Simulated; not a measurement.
# Cd2K2Sn2, LDA with spin-orbit coupling: a self-consistent calculation at fixed positions

Program: an electronic-structure code (development build), plane waves with its own PAW datasets. The cell is a known structure type with other elements put in, at an estimated volume. It was generated, and needn't be a real material.

## Input

Lengths are in Å, energies in eV and positions fractional. Keys for the starting density, mixing and convergence are left out.

```yaml
crystal:
  lattice:
    - [4.86765, 0.0, 0.0]
    - [0.0, 4.86765, 0.0]
    - [0.0, 0.0, 8.296854]
  atoms:
    - { symbol: Cd, position: [0.0, 0.0, 0.0] }
    - { symbol: Cd, position: [0.5, 0.5, 0.0] }
    - { symbol: K, position: [0.5, 0.0, 0.6456] }
    - { symbol: K, position: [0.0, 0.5, 0.3544] }
    - { symbol: Sn, position: [0.5, 0.0, 0.2001] }
    - { symbol: Sn, position: [0.0, 0.5, 0.7999] }
kpoints:
  mp_grid: { grid: [4, 4, 2], shift: [0.5, 0.5, 0.5] }
magnetization:
  noncollinear: true
  spin_orbit: true
scf:
  occupations: { method: fermi_dirac }
hamiltonian:
  pseudopotentials: { kind: paw_fr }
  xc: lda
basis:
  ecutwfc: 420
```

## Result

- Free energy: -30997.7346 eV per cell, -5166.2891 eV per atom (its zero depends on the PAW datasets)
- Energy extrapolated to zero smearing: -30997.6617 eV per cell
- Valence electrons: 86
- k-points at the start of the run: 3
- Spin: spinor wavefunctions, with every site's spin moment under 0.01 μB

Electrons near each atom are the smooth valence density's integral over a sphere (radii in Å: Cd 1.40, K 1.40, Sn 1.40). The spheres may overlap, only waves up to 11 Å⁻¹ are summed, and the values aren't ionic charges.

| Atom | Electrons |
|---|---|
| Cd 1 | 18.74 |
| Cd 2 | 18.74 |
| K 3 | 7.83 |
| K 4 | 7.83 |
| Sn 5 | 12.26 |
| Sn 6 | 12.26 |

Long-wave Fourier components of the smooth valence density, as its integral over the cell times exp(-iG·r), in electrons:

| h k l | d, Å | Re | Im |
|---|---|---|---|
| 0 0 1 | 8.297 | 35.8 | 0.00 |
| 0 1 1 | 4.198 | 0.00 | -9.61 |
| 0 1 -1 | 4.198 | 0.00 | 9.61 |
| 1 0 1 | 4.198 | 0.00 | 9.61 |
| 1 0 -1 | 4.198 | 0.00 | -9.61 |
| 0 0 2 | 4.148 | 11.9 | 0.00 |
| 1 1 0 | 3.442 | -0.22 | 0.00 |
| 1 -1 0 | 3.442 | -0.22 | 0.00 |
| 1 1 1 | 3.179 | 29.1 | 0.00 |
| 1 1 -1 | 3.179 | 29.1 | 0.00 |
| 1 -1 1 | 3.179 | 29.1 | 0.00 |
| 1 -1 -1 | 3.179 | 29.1 | 0.00 |
| 0 1 2 | 3.157 | 0.00 | -20.0 |
| 0 1 -2 | 3.157 | 0.00 | 20.0 |

This state isn't known to be the ground state.
